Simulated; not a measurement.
# Cd2H4O4Cu, a composed functional: a self-consistent calculation at fixed positions

Program: an electronic-structure code (development build), plane waves with its own PAW datasets. The cell is a crystal's, with a point defect. It was generated, and needn't be a real material.

## Input

Lengths are in Å, energies in eV and positions fractional. Keys for the starting density, mixing and convergence are left out.

```yaml
crystal:
  lattice:
    - [-0.085345, -0.046227, 3.587299]
    - [5.769734, -0.206299, 0.011054]
    - [2.656019, 5.307765, 1.724797]
  atoms:
    - { symbol: Cd, position: [0.842093, 0.844846, 0.314431] }
    - { symbol: Cd, position: [0.154056, 0.130395, 0.715939] }
    - { symbol: H, position: [0.153252, 0.681764, 0.662904] }
    - { symbol: H, position: [0.834847, 0.366668, 0.2995] }
    - { symbol: H, position: [0.830837, 0.4934, 0.016449] }
    - { symbol: O, position: [0.517025, 0.140682, 0.995051] }
    - { symbol: O, position: [0.217888, 0.597128, 0.566955] }
    - { symbol: O, position: [0.787204, 0.136473, 0.464774] }
    - { symbol: H, position: [0.252575, 0.665593, 0.991021] }
    - { symbol: O, position: [0.93812, 0.66826, 0.002272] }
    - { symbol: Cu, position: [0.386753, 0.428147, 0.180803] }
kpoints:
  mp_grid: { grid: [5, 4, 4], shift: [0.5, 0.5, 0.0] }
magnetization:
  spin_polarized: false
scf:
  occupations: { method: fermi_dirac }
  lower_state_search: "off"
hamiltonian:
  pseudopotentials: { kind: paw }
  xc: { exchange: r2scan, correlation: pbesol }
basis:
  ecutwfc: 500
```

## Result

- Free energy: -25527.6917 eV per cell, -2320.6992 eV per atom (its zero depends on the PAW datasets)
- Energy extrapolated to zero smearing: -25527.6781 eV per cell
- Valence electrons: 87
- k-points at the start of the run: 40
- Spin: not polarised

Electrons near each atom are the smooth valence density's integral over a sphere (radii in Å: Cd 1.40, H 0.66, O 0.95, Cu 1.40). The spheres may overlap, only waves up to 11 Å⁻¹ are summed, and the values aren't ionic charges.

| Atom | Electrons |
|---|---|
| Cd 1 | 18.54 |
| Cd 2 | 18.53 |
| H 3 | 1.27 |
| H 4 | 0.65 |
| H 5 | 0.96 |
| O 6 | 5.49 |
| O 7 | 5.89 |
| O 8 | 5.63 |
| H 9 | 0.84 |
| O 10 | 5.89 |
| Cu 11 | 18.67 |

Long-wave Fourier components of the smooth valence density, as its integral over the cell times exp(-iG·r), in electrons:

| h k l | d, Å | Re | Im |
|---|---|---|---|
| 0 0 1 | 5.422 | -1.66 | -13.6 |
| 0 1 0 | 5.241 | 3.81 | -5.69 |
| 0 1 1 | 4.943 | 3.21 | 10.1 |
| 1 0 0 | 3.433 | 7.03 | -7.63 |
| 1 0 1 | 3.378 | 5.39 | 6.81 |
| 0 1 -1 | 3.164 | -22.2 | -15.8 |
| 1 -1 0 | 3.076 | 29.7 | 0.81 |
| 1 1 1 | 3.013 | 27.8 | 0.66 |
| 0 1 2 | 2.969 | -17.2 | 21.0 |
| 0 2 1 | 2.879 | 38.3 | -1.61 |
| 0 0 2 | 2.711 | -13.8 | -8.24 |
| 1 1 0 | 2.703 | -1.50 | 23.7 |
| 1 -1 1 | 2.692 | 4.35 | -23.4 |
| 1 -1 -1 | 2.660 | -5.16 | 1.17 |

This state isn't known to be the ground state.
